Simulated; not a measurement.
# Rh4Sn2Cu, r2SCAN: a self-consistent calculation at fixed positions

Program: an electronic-structure code (development build), plane waves with its own PAW datasets. The cell is a crystal's, with a point defect. It was generated, and needn't be a real material.

## Input

Lengths are in Å, energies in eV and positions fractional. Keys for the starting density, mixing and convergence are left out.

```yaml
crystal:
  lattice:
    - [-3.122384, 6.260735, 3.157931]
    - [3.155614, 0.009688, 3.171786]
    - [3.149617, 3.136141, 0.015685]
  atoms:
    - { symbol: Rh, position: [0.140651, 0.428244, 0.230623] }
    - { symbol: Rh, position: [0.633793, 0.946151, 0.178958] }
    - { symbol: Rh, position: [0.374474, 0.110025, 0.77661] }
    - { symbol: Rh, position: [0.901883, 0.580623, 0.746304] }
    - { symbol: Sn, position: [0.268922, 0.728606, 0.456064] }
    - { symbol: Sn, position: [0.711304, 0.185062, 0.509335] }
    - { symbol: Cu, position: [0.024306, 0.087969, 0.936249] }
kpoints:
  mp_grid: { grid: [3, 5, 5], shift: [0.0, 0.0, 0.0] }
magnetization:
  spin_polarized: false
scf:
  occupations: { method: tetrahedron }
  lower_state_search: "off"
hamiltonian:
  pseudopotentials: { kind: paw }
  xc: r2scan
basis:
  ecutwfc: 500
```

## Result

- Free energy: -44368.5705 eV per cell, -6338.3672 eV per atom (its zero depends on the PAW datasets)
- Valence electrons: 115
- k-points at the start of the run: 38
- Spin: not polarised

Electrons near each atom are the smooth valence density's integral over a sphere (radii in Å: Rh 1.40, Sn 1.40, Cu 1.40). The spheres may overlap, only waves up to 11 Å⁻¹ are summed, and the values aren't ionic charges.

| Atom | Electrons |
|---|---|
| Rh 1 | 16.29 |
| Rh 2 | 16.35 |
| Rh 3 | 16.41 |
| Rh 4 | 16.24 |
| Sn 5 | 12.62 |
| Sn 6 | 12.56 |
| Cu 7 | 18.79 |

Long-wave Fourier components of the smooth valence density, as its integral over the cell times exp(-iG·r), in electrons:

| h k l | d, Å | Re | Im |
|---|---|---|---|
| 1 0 0 | 7.245 | 14.5 | -5.52 |
| 0 1 0 | 3.810 | 15.3 | -10.9 |
| 0 1 1 | 3.804 | 22.1 | -3.46 |
| 1 0 1 | 3.779 | 11.6 | 6.35 |
| 1 1 1 | 3.648 | 3.49 | -13.2 |
| 1 -1 0 | 3.633 | -18.0 | 10.0 |
| 0 0 1 | 3.624 | 4.69 | 5.23 |
| 2 0 0 | 3.622 | -2.16 | -7.29 |
| 1 1 0 | 3.160 | -15.6 | 3.45 |
| 1 -1 -1 | 3.144 | -12.6 | -1.69 |
| 2 0 1 | 3.131 | -12.2 | 7.72 |
| 2 1 1 | 2.895 | 19.1 | -6.34 |
| 1 0 -1 | 2.882 | 13.6 | -7.69 |
| 2 -1 0 | 2.878 | 14.1 | -0.34 |

This state isn't known to be the ground state.
